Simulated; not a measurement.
# Cs2Cu2Se2S6, PBE: a self-consistent calculation at fixed positions

Program: an electronic-structure code (development build), plane waves with its own PAW datasets. The cell is a known structure type with other elements put in, then strained and with its atoms displaced. It was generated, and needn't be a real material.

## Input

Lengths are in Å, energies in eV and positions fractional. Keys for the starting density, mixing and convergence are left out.

```yaml
crystal:
  lattice:
    - [4.056728, 0.001882, -0.02474]
    - [2.024765, -7.894903, -0.217508]
    - [0.063671, -0.276088, -10.164154]
  atoms:
    - { symbol: Cs, position: [0.72761, 0.502911, 0.744133] }
    - { symbol: Cs, position: [0.259262, 0.474639, 0.229478] }
    - { symbol: Cu, position: [0.505895, 0.09057, 0.772363] }
    - { symbol: Cu, position: [0.530901, 0.926332, 0.254984] }
    - { symbol: Se, position: [0.914911, 0.028084, 0.038475] }
    - { symbol: Se, position: [0.999641, 0.032862, 0.521324] }
    - { symbol: S, position: [0.009597, 0.905544, 0.721273] }
    - { symbol: S, position: [0.953421, 0.142851, 0.247734] }
    - { symbol: S, position: [0.328158, 0.195574, 0.945994] }
    - { symbol: S, position: [0.564712, 0.765069, 0.434101] }
    - { symbol: S, position: [0.628921, 0.826113, 0.042528] }
    - { symbol: S, position: [0.369527, 0.210165, 0.55483] }
kpoints:
  mp_grid: { grid: [5, 3, 2], shift: [0.0, 0.5, 0.5] }
magnetization:
  spin_polarized: false
scf:
  occupations: { method: fermi_dirac }
  lower_state_search: "off"
hamiltonian:
  pseudopotentials: { kind: paw }
  xc: pbe
basis:
  ecutwfc: 420
```

## Result

- Free energy: -40944.0894 eV per cell, -3412.0074 eV per atom (its zero depends on the PAW datasets)
- Energy extrapolated to zero smearing: -40944.0151 eV per cell
- Valence electrons: 124
- k-points at the start of the run: 15
- Spin: not polarised

Electrons near each atom are the smooth valence density's integral over a sphere (radii in Å: Cs 1.40, Cu 1.40, Se 1.40, S 1.32). The spheres may overlap, only waves up to 11 Å⁻¹ are summed, and the values aren't ionic charges.

| Atom | Electrons |
|---|---|
| Cs 1 | 6.68 |
| Cs 2 | 6.70 |
| Cu 3 | 18.85 |
| Cu 4 | 18.54 |
| Se 5 | 14.93 |
| Se 6 | 14.85 |
| S 7 | 5.33 |
| S 8 | 5.24 |
| S 9 | 5.44 |
| S 10 | 5.16 |
| S 11 | 5.33 |
| S 12 | 5.26 |

Long-wave Fourier components of the smooth valence density, as its integral over the cell times exp(-iG·r), in electrons:

| h k l | d, Å | Re | Im |
|---|---|---|---|
| 0 0 1 | 10.153 | 1.76 | -1.87 |
| 0 1 0 | 7.887 | 59.9 | -9.63 |
| 0 1 1 | 6.395 | 18.0 | -3.64 |
| 0 1 -1 | 6.074 | -13.4 | -0.62 |
| 0 0 2 | 5.077 | -14.7 | -6.66 |
| 0 1 2 | 4.376 | 2.82 | -6.12 |
| 0 1 -2 | 4.169 | 3.12 | 2.65 |
| 0 2 0 | 3.944 | 36.4 | -10.2 |
| 1 0 0 | 3.930 | -12.8 | 8.91 |
| 1 1 0 | 3.927 | -11.1 | 4.58 |
| 0 2 1 | 3.744 | 25.9 | -2.24 |
| 1 1 1 | 3.694 | -14.1 | 10.6 |
| 1 0 -1 | 3.667 | -2.77 | 6.60 |
| 1 0 1 | 3.663 | -2.92 | 5.15 |

This state isn't known to be the ground state.
